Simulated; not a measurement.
# Rh4Eu2, PBE +U: a self-consistent calculation at fixed positions

Program: an electronic-structure code (development build), plane waves with its own PAW datasets. The cell is strained, with displaced atoms. It was generated, and needn't be a real material.

## Input

Lengths are in Å, energies in eV and positions fractional. Keys for the starting density, mixing and convergence are left out.

```yaml
crystal:
  lattice:
    - [-0.038718, 3.846489, 3.813012]
    - [3.696853, -0.05102, 3.825314]
    - [3.635876, 3.797814, 0.009958]
  atoms:
    - { symbol: Rh, position: [0.633646, 0.608024, 0.626967] }
    - { symbol: Rh, position: [0.133569, 0.618267, 0.629333] }
    - { symbol: Rh, position: [0.620344, 0.626434, 0.118338] }
    - { symbol: Rh, position: [0.63117, 0.112336, 0.633244] }
    - { symbol: Eu, position: [0.009182, 0.010831, 0.990073] }
    - { symbol: Eu, position: [0.238926, 0.245438, 0.2548] }
kpoints:
  mp_grid: { grid: [4, 4, 4], shift: [0.0, 0.0, 0.0] }
magnetization:
  spin_polarized: true
scf:
  occupations: { method: tetrahedron }
hamiltonian:
  pseudopotentials: { kind: paw }
  xc: pbe
  hubbard:
    projectors: all-electron-ortho-atomic
    sites: [{ species: Eu, l: f, u_eff: 4.56 }]
basis:
  ecutwfc: 420
```

## Result

- Free energy: -43145.7309 eV per cell, -7190.9552 eV per atom (its zero depends on the PAW datasets)
- Valence electrons: 102
- k-points at the start of the run: 36
- Spin: collinear
- Total spin moment of the cell: about 12.8 μB

Electrons near each atom are the smooth valence density's integral over a sphere (radii in Å: Rh 1.40, Eu 1.40). The spheres may overlap, only waves up to 11 Å⁻¹ are summed, and the values aren't ionic charges. The spin moments are the program's own, from other spheres that don't overlap.

| Atom | Electrons | Spin moment, μB |
|---|---|---|
| Rh 1 | 16.36 | -0.30 |
| Rh 2 | 16.35 | -0.30 |
| Rh 3 | 16.36 | -0.30 |
| Rh 4 | 16.35 | -0.30 |
| Eu 5 | 15.02 | 6.82 |
| Eu 6 | 15.02 | 6.80 |

Long-wave Fourier components of the smooth valence density, as its integral over the cell times exp(-iG·r), in electrons:

| h k l | d, Å | Re | Im |
|---|---|---|---|
| 0 1 0 | 4.414 | -6.70 | 5.00 |
| 1 0 0 | 4.394 | -5.50 | 5.86 |
| 1 1 1 | 4.334 | -7.59 | -7.01 |
| 0 0 1 | 4.319 | -5.58 | 8.51 |
| 1 0 1 | 3.847 | -1.87 | -0.41 |
| 1 1 0 | 3.814 | 0.51 | -2.59 |
| 0 1 1 | 3.685 | 0.60 | 0.00 |
| 0 1 -1 | 2.709 | 17.5 | 0.42 |
| 2 1 1 | 2.708 | 17.4 | 1.59 |
| 1 -1 0 | 2.697 | 17.5 | 1.36 |
| 1 2 1 | 2.658 | 17.2 | -1.82 |
| 1 0 -1 | 2.642 | 17.0 | -0.06 |
| 1 1 2 | 2.626 | 17.0 | -2.15 |
| 1 -1 1 | 2.328 | 18.9 | -18.8 |

This state isn't known to be the ground state.
